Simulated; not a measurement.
# Cs2NaVCl6, r2SCAN: a self-consistent calculation at fixed positions

Program: an electronic-structure code (development build), plane waves with its own PAW datasets. The cell is a slab in vacuum. It was generated, and needn't be a real material.

## Input

Lengths are in Å, energies in eV and positions fractional. Keys for the starting density, mixing and convergence are left out.

```yaml
crystal:
  lattice:
    - [7.191679, 0.0, 0.0]
    - [-3.370758, 6.213866, 0.0]
    - [0.0, 0.0, 13.98317]
  atoms:
    - { symbol: Cs, position: [0.292266, 0.690469, 0.071838] }
    - { symbol: Cs, position: [0.95761, 0.064051, 0.28937] }
    - { symbol: Na, position: [0.607029, 0.372501, 0.172815] }
    - { symbol: V, position: [0.195731, 0.738837, 0.371773] }
    - { symbol: Cl, position: [0.919142, 0.563991, 0.26893] }
    - { symbol: Cl, position: [0.804199, 0.736257, 0.037032] }
    - { symbol: Cl, position: [0.248616, 0.170249, 0.047719] }
    - { symbol: Cl, position: [0.353712, 0.976187, 0.257464] }
    - { symbol: Cl, position: [0.393364, 0.570565, 0.286684] }
    - { symbol: Cl, position: [0.776188, 0.186394, 0.060885] }
kpoints:
  mp_grid: { grid: [3, 3, 1], shift: [0.0, 0.0, 0.0] }
magnetization:
  spin_polarized: false
scf:
  occupations: { method: methfessel_paxton, width: 0.0406 }
  lower_state_search: "off"
hamiltonian:
  pseudopotentials: { kind: paw }
  xc: r2scan
basis:
  ecutwfc: 500
```

## Result

- Free energy: -22289.0406 eV per cell, -2228.9041 eV per atom (its zero depends on the PAW datasets)
- Energy extrapolated to zero smearing: -22289.0374 eV per cell
- Valence electrons: 82
- k-points at the start of the run: 5
- Spin: not polarised

Electrons near each atom are the smooth valence density's integral over a sphere (radii in Å: Cs 1.40, Na 1.40, V 1.40, Cl 1.28). The spheres may overlap, only waves up to 11 Å⁻¹ are summed, and the values aren't ionic charges.

| Atom | Electrons |
|---|---|
| Cs 1 | 6.69 |
| Cs 2 | 6.68 |
| Na 3 | 8.34 |
| V 4 | 11.98 |
| Cl 5 | 6.29 |
| Cl 6 | 6.06 |
| Cl 7 | 6.10 |
| Cl 8 | 6.30 |
| Cl 9 | 6.22 |
| Cl 10 | 6.11 |

Long-wave Fourier components of the smooth valence density, as the integral over the cell of the density times exp(-iG·r), in electrons:

| h k l | d, Å | Re | Im |
|---|---|---|---|
| 0 0 1 | 13.983 | 18.2 | -55.0 |
| 0 0 2 | 6.992 | -9.56 | -3.32 |
| 1 0 0 | 6.322 | 2.01 | -10.2 |
| 0 1 0 | 6.214 | -3.03 | 9.87 |
| 1 -1 0 | 6.126 | -9.60 | -8.73 |
| 1 0 1 | 5.760 | -12.8 | 9.36 |
| 1 0 -1 | 5.760 | 3.09 | 9.79 |
| 0 1 1 | 5.678 | 6.91 | -5.53 |
| 0 1 -1 | 5.678 | -6.08 | -13.6 |
| 1 -1 1 | 5.611 | 0.09 | 6.94 |
| 1 -1 -1 | 5.611 | 14.8 | -10.5 |
| 1 0 2 | 4.689 | 15.3 | 11.3 |
| 1 0 -2 | 4.689 | -10.7 | -7.55 |
| 0 0 3 | 4.661 | 21.1 | -5.47 |

This state isn't known to be the ground state.
